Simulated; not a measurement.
# Ni, PBE: a self-consistent calculation at fixed positions

Program: an electronic-structure code (development build), plane waves with its own PAW datasets. The system is an isolated atom, molecule or cluster in a periodic box.

## Input

Lengths are in Å, energies in eV and positions fractional. Keys for the starting density, mixing and convergence are left out.

```yaml
crystal:
  lattice:
    - [5.686456, 0.0, 0.0]
    - [0.0, 8.919925, 0.0]
    - [0.0, 0.0, 6.029604]
  atoms:
    - { symbol: Ni, position: [0.469511, 0.457293, 0.823779] }
kpoints:
  mp_grid: { grid: [1, 1, 1], shift: [0.0, 0.0, 0.0] }
magnetization:
  spin_polarized: false
scf:
  occupations: { method: fermi_dirac }
  lower_state_search: "off"
hamiltonian:
  pseudopotentials: { kind: paw }
  xc: pbe
basis:
  ecutwfc: 420
```

## Result

- Free energy: -5834.9301 eV per cell, -5834.9301 eV per atom (its zero depends on the PAW datasets)
- Energy extrapolated to zero smearing: -5834.6916 eV per cell
- Valence electrons: 18
- k-points at the start of the run: 1
- Spin: not polarised

Electrons near each atom are the smooth valence density's integral over a sphere (radii in Å: Ni 1.38). The spheres may overlap, only waves up to 11 Å⁻¹ are summed, and the values aren't ionic charges.

| Atom | Electrons |
|---|---|
| Ni 1 | 16.78 |

Long-wave Fourier components of the smooth valence density, as its integral over the cell times exp(-iG·r), in electrons:

| h k l | d, Å | Re | Im |
|---|---|---|---|
| 0 1 0 | 8.920 | -16.7 | -4.58 |
| 0 0 1 | 6.030 | 7.38 | 14.8 |
| 1 0 0 | 5.686 | -16.0 | -3.11 |
| 0 1 1 | 4.995 | -3.10 | -15.7 |
| 0 1 -1 | 4.995 | -10.7 | 11.9 |
| 1 1 0 | 4.795 | 14.2 | 7.02 |
| 1 -1 0 | 4.795 | 15.8 | -1.21 |
| 0 2 0 | 4.460 | 13.4 | 7.98 |
| 1 0 1 | 4.137 | -4.09 | -14.7 |
| 1 0 -1 | 4.137 | -9.28 | 12.1 |
| 1 1 1 | 3.753 | 0.05 | 14.8 |
| 1 1 -1 | 3.753 | 11.8 | -8.92 |
| 1 -1 1 | 3.753 | 7.61 | 12.7 |
| 1 -1 -1 | 3.753 | 5.58 | -13.7 |

This state isn't known to be the ground state.
